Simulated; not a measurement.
# In4Sr2As4, PBE: a self-consistent calculation at fixed positions

Program: an electronic-structure code (development build), plane waves with its own PAW datasets. The cell matches entry 7707646 of the Crystallography Open Database, at 1.014 times its volume per atom.

## Input

Lengths are in Å, energies in eV and positions fractional. Keys for the starting density, mixing and convergence are left out.

```yaml
crystal:
  lattice:
    - [2.120888, 3.673482, 0.0]
    - [-2.120888, 3.673482, 0.0]
    - [0.0, 0.0, 18.193962]
  atoms:
    - { symbol: In, position: [0.33333, 0.33334, 0.1736] }
    - { symbol: In, position: [0.66667, 0.66666, 0.6736] }
    - { symbol: In, position: [0.33333, 0.33334, 0.3264] }
    - { symbol: In, position: [0.66667, 0.66666, 0.8264] }
    - { symbol: Sr, position: [0.0, 0.0, 0.0] }
    - { symbol: Sr, position: [0.0, 0.0, 0.5] }
    - { symbol: As, position: [0.33333, 0.33334, 0.60916] }
    - { symbol: As, position: [0.66667, 0.66666, 0.10916] }
    - { symbol: As, position: [0.33333, 0.33334, 0.89084] }
    - { symbol: As, position: [0.66667, 0.66666, 0.39084] }
kpoints:
  mp_grid: { grid: [5, 5, 1], shift: [0.0, 0.0, 0.0] }
magnetization:
  spin_polarized: false
scf:
  occupations: { method: fermi_dirac, width: 0.0531 }
  lower_state_search: "off"
hamiltonian:
  pseudopotentials: { kind: paw }
  xc: pbe
basis:
  ecutwfc: 420
```

## Result

- Free energy: -48910.4545 eV per cell, -4891.0455 eV per atom (its zero depends on the PAW datasets)
- Energy extrapolated to zero smearing: -48910.4540 eV per cell
- Valence electrons: 132
- k-points at the start of the run: 5
- Spin: not polarised

Electrons near each atom are the smooth valence density's integral over a sphere (radii in Å: In 1.40, Sr 1.40, As 1.40). The spheres may overlap, only waves up to 11 Å⁻¹ are summed, and the values aren't ionic charges.

| Atom | Electrons |
|---|---|
| In 1 | 11.47 |
| In 2 | 11.47 |
| In 3 | 11.47 |
| In 4 | 11.47 |
| Sr 5 | 8.05 |
| Sr 6 | 8.05 |
| As 7 | 14.14 |
| As 8 | 14.14 |
| As 9 | 14.14 |
| As 10 | 14.14 |

Long-wave Fourier components of the smooth valence density, as its integral over the cell times exp(-iG·r), in electrons:

| h k l | d, Å | Re | Im |
|---|---|---|---|
| 0 0 2 | 9.097 | 1.42 | 0.00 |
| 0 0 4 | 4.548 | -45.9 | 0.00 |
| 0 1 0 | 3.674 | -29.2 | 0.00 |
| 1 0 0 | 3.674 | -29.2 | 0.00 |
| 1 1 0 | 3.674 | -29.2 | 0.00 |
| 0 1 1 | 3.601 | -1.98 | 0.00 |
| 0 1 -1 | 3.601 | 1.98 | 0.00 |
| 1 0 1 | 3.601 | -1.98 | 0.00 |
| 1 0 -1 | 3.601 | 1.98 | 0.00 |
| 1 1 1 | 3.601 | 1.98 | 0.00 |
| 1 1 -1 | 3.601 | -1.98 | 0.00 |
| 0 1 2 | 3.406 | 15.9 | 0.00 |
| 0 1 -2 | 3.406 | 15.9 | 0.00 |
| 1 0 2 | 3.406 | 15.9 | 0.00 |

This state isn't known to be the ground state.
